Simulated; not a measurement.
# CaSe, PBE: a self-consistent calculation at fixed positions

Program: an electronic-structure code (development build), plane waves with its own PAW datasets. The cell is a known structure type with other elements put in, then strained and with its atoms displaced. It was generated, and needn't be a real material.

## Input

Lengths are in Å, energies in eV and positions fractional. Keys for the starting density, mixing and convergence are left out.

```yaml
crystal:
  lattice:
    - [-0.068152, 2.916543, 3.014294]
    - [2.924136, -0.029579, 2.975721]
    - [2.926626, 2.880459, -0.032069]
  atoms:
    - { symbol: Ca, position: [0.915899, 0.998777, 0.028642] }
    - { symbol: Se, position: [0.454287, 0.522191, 0.516812] }
kpoints:
  mp_grid: { grid: [5, 5, 5], shift: [0.0, 0.0, 0.0] }
magnetization:
  spin_polarized: false
scf:
  occupations: { method: fermi_dirac, width: 0.0106 }
  lower_state_search: "off"
hamiltonian:
  pseudopotentials: { kind: paw }
  xc: pbe
basis:
  ecutwfc: 420
```

## Result

- Free energy: -7289.9303 eV per cell, -3644.9652 eV per atom (its zero depends on the PAW datasets)
- Energy extrapolated to zero smearing: -7289.9303 eV per cell
- Valence electrons: 26
- k-points at the start of the run: 63
- Spin: not polarised

Electrons near each atom are the smooth valence density's integral over a sphere (radii in Å: Ca 1.40, Se 1.40). The spheres may overlap, only waves up to 11 Å⁻¹ are summed, and the values aren't ionic charges.

| Atom | Electrons |
|---|---|
| Ca 1 | 8.44 |
| Se 2 | 15.16 |

Long-wave Fourier components of the smooth valence density, as its integral over the cell times exp(-iG·r), in electrons:

| h k l | d, Å | Re | Im |
|---|---|---|---|
| 1 0 0 | 3.473 | -6.10 | -0.22 |
| 0 0 1 | 3.416 | -5.71 | 0.14 |
| 0 1 0 | 3.415 | -5.56 | 1.71 |
| 1 1 1 | 3.368 | -6.01 | 1.66 |
| 1 1 0 | 3.010 | 15.7 | 4.48 |
| 0 1 1 | 2.958 | 16.0 | -3.58 |
| 1 0 1 | 2.913 | 15.7 | 3.80 |
| 1 0 -1 | 2.135 | 10.6 | 5.72 |
| 1 -1 0 | 2.099 | 10.7 | 5.27 |
| 2 1 1 | 2.095 | 10.1 | 5.59 |
| 0 1 -1 | 2.091 | 11.8 | 0.44 |
| 1 2 1 | 2.086 | 11.6 | 0.57 |
| 1 1 2 | 2.053 | 11.6 | 0.15 |
| 2 1 0 | 1.823 | -4.83 | -0.23 |

This state isn't known to be the ground state.
